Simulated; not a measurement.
# Hf2Si2Te2Lu3Zn3, a composed functional: a self-consistent calculation at fixed positions

Program: an electronic-structure code (development build), plane waves with its own PAW datasets. The cell is a stack of two films. It was generated, and needn't be a real material.

## Input

Lengths are in Å, energies in eV and positions fractional. Keys for the starting density, mixing and convergence are left out.

```yaml
crystal:
  lattice:
    - [3.546306, 0.002997, -0.027967]
    - [0.002997, 3.561014, -0.007159]
    - [-0.162025, -0.041477, 20.242938]
  atoms:
    - { symbol: Hf, position: [0.585408, 0.269849, 0.352464] }
    - { symbol: Hf, position: [0.096867, 0.718817, 0.139109] }
    - { symbol: Si, position: [0.049916, 0.221194, 0.247499] }
    - { symbol: Si, position: [0.584524, 0.70433, 0.245916] }
    - { symbol: Te, position: [0.60746, 0.186845, 0.071986] }
    - { symbol: Te, position: [0.051959, 0.751641, 0.422387] }
    - { symbol: Lu, position: [0.495719, 0.35388, 0.530964] }
    - { symbol: Lu, position: [0.507627, 0.359808, 0.698576] }
    - { symbol: Lu, position: [0.527885, 0.370253, 0.84766] }
    - { symbol: Zn, position: [0.028118, 0.821914, 0.615278] }
    - { symbol: Zn, position: [0.018589, 0.836828, 0.770524] }
    - { symbol: Zn, position: [0.994013, 0.847297, 0.930574] }
kpoints:
  mp_grid: { grid: [5, 5, 1], shift: [0.5, 0.5, 0.5] }
magnetization:
  spin_polarized: false
scf:
  occupations: { method: fermi_dirac }
  lower_state_search: "off"
hamiltonian:
  pseudopotentials: { kind: paw }
  xc: { exchange: pbe, correlation: vwn5 }
basis:
  ecutwfc: 420
```

## Result

- Free energy: -101501.5342 eV per cell, -8458.4612 eV per atom (its zero depends on the PAW datasets)
- Energy extrapolated to zero smearing: -101501.4087 eV per cell
- Valence electrons: 203
- k-points at the start of the run: 13
- Spin: not polarised

Electrons near each atom are the smooth valence density's integral over a sphere (radii in Å: Hf 1.40, Si 1.40, Te 1.40, Lu 1.40, Zn 1.40). The spheres may overlap, only waves up to 11 Å⁻¹ are summed, and the values aren't ionic charges.

| Atom | Electrons |
|---|---|
| Hf 1 | 24.16 |
| Hf 2 | 24.12 |
| Si 3 | 3.69 |
| Si 4 | 3.70 |
| Te 5 | 14.38 |
| Te 6 | 14.43 |
| Lu 7 | 22.89 |
| Lu 8 | 22.96 |
| Lu 9 | 22.93 |
| Zn 10 | 11.37 |
| Zn 11 | 11.49 |
| Zn 12 | 11.09 |

Long-wave Fourier components of the smooth valence density, as its integral over the cell times exp(-iG·r), in electrons:

| h k l | d, Å | Re | Im |
|---|---|---|---|
| 0 0 1 | 20.241 | -13.0 | 10.8 |
| 0 0 2 | 10.120 | -8.14 | -0.93 |
| 0 0 3 | 6.747 | -14.5 | -26.4 |
| 0 0 4 | 5.060 | -40.4 | -9.83 |
| 0 0 5 | 4.048 | -23.9 | 26.1 |
| 0 1 0 | 3.561 | -24.2 | -18.8 |
| 1 0 0 | 3.546 | -27.3 | 3.82 |
| 0 1 -1 | 3.510 | 1.64 | 29.2 |
| 0 1 1 | 3.505 | 23.5 | 6.71 |
| 1 0 -1 | 3.502 | 20.0 | 17.1 |
| 1 0 1 | 3.483 | 19.4 | -17.7 |
| 0 0 6 | 3.373 | 12.9 | -22.7 |
| 0 1 -2 | 3.363 | -12.2 | 3.53 |
| 1 0 -2 | 3.363 | 20.1 | 14.5 |

This state isn't known to be the ground state.
